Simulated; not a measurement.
# Sr2N4H8, a composed functional: a self-consistent calculation at fixed positions

Program: an electronic-structure code (development build), plane waves with its own PAW datasets. The cell is strained, with displaced atoms. It was generated, and needn't be a real material.

## Input

Lengths are in Å, energies in eV and positions fractional. Keys for the starting density, mixing and convergence are left out.

```yaml
crystal:
  lattice:
    - [0.061325, 5.557359, -0.005925]
    - [5.508033, 0.061325, -0.001592]
    - [2.786272, 2.815272, -5.40262]
  atoms:
    - { symbol: Sr, position: [0.005074, 0.998075, 0.982075] }
    - { symbol: Sr, position: [0.742348, 0.24243, 0.514644] }
    - { symbol: "N", position: [0.238404, 0.233627, 0.532611] }
    - { symbol: "N", position: [0.009028, 0.501051, 0.996434] }
    - { symbol: "N", position: [0.490748, 0.994537, 0.994641] }
    - { symbol: "N", position: [0.771509, 0.753689, 0.462044] }
    - { symbol: H, position: [0.860074, 0.710345, 0.608482] }
    - { symbol: H, position: [0.449459, 0.825808, 0.093603] }
    - { symbol: H, position: [0.549072, 0.705871, 0.605383] }
    - { symbol: H, position: [0.460265, 0.119084, 0.092421] }
    - { symbol: H, position: [0.889464, 0.554126, 0.893324] }
    - { symbol: H, position: [0.294763, 0.1371, 0.405578] }
    - { symbol: H, position: [0.225288, 0.540969, 0.888645] }
    - { symbol: H, position: [0.293979, 0.454017, 0.39517] }
kpoints:
  mp_grid: { grid: [4, 4, 4], shift: [0.0, 0.5, 0.5] }
magnetization:
  spin_polarized: false
scf:
  occupations: { method: fermi_dirac, width: 0.0735 }
  lower_state_search: "off"
hamiltonian:
  pseudopotentials: { kind: paw }
  xc: { exchange: r2scan, correlation: pbe }
basis:
  ecutwfc: 500
```

## Result

- Free energy: -8783.5757 eV per cell, -627.3983 eV per atom (its zero depends on the PAW datasets)
- Energy extrapolated to zero smearing: -8783.5757 eV per cell
- Valence electrons: 48
- k-points at the start of the run: 32
- Spin: not polarised

Electrons near each atom are the smooth valence density's integral over a sphere (radii in Å: Sr 1.40, N 1.02, H 0.66). The spheres may overlap, only waves up to 11 Å⁻¹ are summed, and the values aren't ionic charges.

| Atom | Electrons |
|---|---|
| Sr 1 | 8.07 |
| Sr 2 | 8.02 |
| N 3 | 5.09 |
| N 4 | 5.11 |
| N 5 | 5.39 |
| N 6 | 4.96 |
| H 7 | 0.71 |
| H 8 | 1.37 |
| H 9 | 0.79 |
| H 10 | 0.84 |
| H 11 | 0.83 |
| H 12 | 0.82 |
| H 13 | 0.87 |
| H 14 | 0.82 |

Long-wave Fourier components of the smooth valence density, as its integral over the cell times exp(-iG·r), in electrons:

| h k l | d, Å | Re | Im |
|---|---|---|---|
| 0 0 1 | 5.399 | 0.27 | 1.84 |
| 1 0 1 | 4.945 | 6.40 | -5.85 |
| 1 0 0 | 4.936 | 6.41 | 5.02 |
| 0 1 1 | 4.907 | 7.44 | 6.81 |
| 0 1 0 | 4.905 | 6.96 | -5.59 |
| 1 1 1 | 3.955 | -0.12 | 0.42 |
| 1 -1 0 | 3.869 | -0.11 | -0.80 |
| 1 1 2 | 3.194 | -6.86 | -0.23 |
| 1 1 0 | 3.188 | -7.13 | 0.28 |
| 1 -1 1 | 3.146 | -7.00 | 0.24 |
| 1 -1 -1 | 3.143 | -6.80 | 0.44 |
| 1 0 2 | 3.024 | 3.92 | 6.03 |
| 1 0 -1 | 3.018 | 3.96 | -6.54 |
| 0 1 2 | 3.014 | 2.75 | -4.84 |

This state isn't known to be the ground state.
